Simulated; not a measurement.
# B2Ir3Er, PBE: a self-consistent calculation at fixed positions

Program: an electronic-structure code (development build), plane waves with its own PAW datasets. The cell is strained, with displaced atoms. It was generated, and needn't be a real material.

## Input

Lengths are in Å, energies in eV and positions fractional. Keys for the starting density, mixing and convergence are left out.

```yaml
crystal:
  lattice:
    - [5.463944, -0.002057, -0.013241]
    - [2.733755, -4.808781, 0.138314]
    - [0.073189, 0.095795, -3.244979]
  atoms:
    - { symbol: B, position: [0.319332, 0.365108, 0.023129] }
    - { symbol: B, position: [0.699306, 0.647757, 0.011921] }
    - { symbol: Ir, position: [0.530755, 0.502683, 0.51985] }
    - { symbol: Ir, position: [0.037976, 0.498733, 0.463423] }
    - { symbol: Ir, position: [0.460135, 0.988915, 0.436224] }
    - { symbol: Er, position: [0.052483, 0.982774, 0.982904] }
kpoints:
  mp_grid: { grid: [4, 4, 6], shift: [0.0, 0.5, 0.0] }
magnetization:
  spin_polarized: false
scf:
  occupations: { method: fermi_dirac, width: 0.0869 }
  lower_state_search: "off"
hamiltonian:
  pseudopotentials: { kind: paw }
  xc: pbe
basis:
  ecutwfc: 420
```

## Result

- Free energy: -48205.6759 eV per cell, -8034.2793 eV per atom (its zero depends on the PAW datasets)
- Energy extrapolated to zero smearing: -48205.4208 eV per cell
- Valence electrons: 79
- k-points at the start of the run: 48
- Spin: not polarised

Electrons near each atom are the smooth valence density's integral over a sphere (radii in Å: B 1.15, Ir 1.40, Er 1.40). The spheres may overlap, only waves up to 11 Å⁻¹ are summed, and the values aren't ionic charges.

| Atom | Electrons |
|---|---|
| B 1 | 3.17 |
| B 2 | 3.05 |
| Ir 3 | 16.24 |
| Ir 4 | 16.42 |
| Ir 5 | 16.21 |
| Er 6 | 20.12 |

Long-wave Fourier components of the smooth valence density, as its integral over the cell times exp(-iG·r), in electrons:

| h k l | d, Å | Re | Im |
|---|---|---|---|
| 0 1 0 | 4.801 | 1.73 | 3.17 |
| 1 1 0 | 4.752 | 2.83 | -7.82 |
| 1 0 0 | 4.744 | 2.32 | -9.81 |
| 0 0 1 | 3.240 | -12.6 | -4.05 |
| 1 2 0 | 2.764 | 7.33 | -5.31 |
| 0 1 -1 | 2.763 | 21.6 | 1.84 |
| 1 -1 0 | 2.759 | 5.61 | -6.80 |
| 1 0 1 | 2.742 | 19.1 | -0.11 |
| 2 1 0 | 2.731 | 4.92 | 5.05 |
| 1 1 -1 | 2.687 | 19.4 | -8.33 |
| 1 1 1 | 2.668 | 19.3 | 7.47 |
| 0 1 1 | 2.615 | 20.6 | -0.03 |
| 1 0 -1 | 2.614 | 20.6 | -3.58 |
| 0 2 0 | 2.401 | 34.4 | 3.64 |

This state isn't known to be the ground state.
